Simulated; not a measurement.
# O4Mn2Ti2, r2SCAN: a self-consistent calculation at fixed positions

Program: an electronic-structure code (development build), plane waves with its own PAW datasets. The cell is a known structure type with other elements put in, at an estimated volume. It was generated, and needn't be a real material.

## Input

Lengths are in Å, energies in eV and positions fractional. Keys for the starting density, mixing and convergence are left out.

```yaml
crystal:
  lattice:
    - [3.08850299, 0.0, 0.0]
    - [-1.544251, 2.67472444, 0.0]
    - [0.0, 0.0, 11.65083024]
  atoms:
    - { symbol: O, position: [0.3333, 0.6667, 0.0892] }
    - { symbol: O, position: [0.6666, 0.3333, 0.5892] }
    - { symbol: O, position: [0.3333, 0.6667, 0.4108] }
    - { symbol: O, position: [0.6667, 0.3334, 0.9108] }
    - { symbol: Mn, position: [0.3333, 0.6667, 0.25] }
    - { symbol: Mn, position: [0.6666, 0.3333, 0.75] }
    - { symbol: Ti, position: [0.0, 0.0, 0.0] }
    - { symbol: Ti, position: [0.0, 0.0, 0.5] }
kpoints:
  mp_grid: { grid: [7, 7, 2], shift: [0.0, 0.0, 0.0] }
magnetization:
  spin_polarized: true
scf:
  occupations: { method: fermi_dirac, width: 0.1453 }
hamiltonian:
  pseudopotentials: { kind: paw }
  xc: r2scan
basis:
  ecutwfc: 500
```

## Result

- Free energy: -15099.5310 eV per cell, -1887.4414 eV per atom (its zero depends on the PAW datasets)
- Energy extrapolated to zero smearing: -15099.3995 eV per cell
- Valence electrons: 78
- k-points at the start of the run: 50
- Spin: collinear
- Total spin moment of the cell: about -6.0 μB

Electrons near each atom are the smooth valence density's integral over a sphere (radii in Å: O 0.95, Mn 1.40, Ti 1.40). The spheres may overlap, only waves up to 11 Å⁻¹ are summed, and the values aren't ionic charges. The spin moments are the program's own, from other spheres that don't overlap.

| Atom | Electrons | Spin moment, μB |
|---|---|---|
| O 1 | 5.83 | -0.01 |
| O 2 | 5.83 | -0.01 |
| O 3 | 5.83 | -0.01 |
| O 4 | 5.83 | -0.01 |
| Mn 5 | 14.65 | -3.27 |
| Mn 6 | 14.65 | -3.27 |
| Ti 7 | 11.40 | 0.63 |
| Ti 8 | 11.40 | 0.63 |

Long-wave Fourier components of the smooth valence density, as its integral over the cell times exp(-iG·r), in electrons:

| h k l | d, Å | Re | Im |
|---|---|---|---|
| 0 0 2 | 5.825 | 3.28 | 0.00 |
| 0 0 4 | 2.913 | 23.7 | 0.00 |
| 0 1 0 | 2.675 | -4.71 | 0.00 |
| 1 0 0 | 2.675 | -4.71 | 0.00 |
| 1 -1 0 | 2.675 | -4.71 | -0.01 |
| 0 1 1 | 2.607 | 23.8 | 0.00 |
| 0 1 -1 | 2.607 | -23.8 | 0.00 |
| 1 0 1 | 2.607 | -23.8 | -0.01 |
| 1 0 -1 | 2.607 | 23.8 | 0.01 |
| 1 -1 1 | 2.607 | 23.8 | 0.01 |
| 1 -1 -1 | 2.607 | -23.8 | -0.01 |
| 0 1 2 | 2.431 | 17.6 | 0.00 |
| 0 1 -2 | 2.431 | 17.6 | 0.00 |
| 1 0 2 | 2.431 | 17.6 | 0.00 |

This state isn't known to be the ground state.
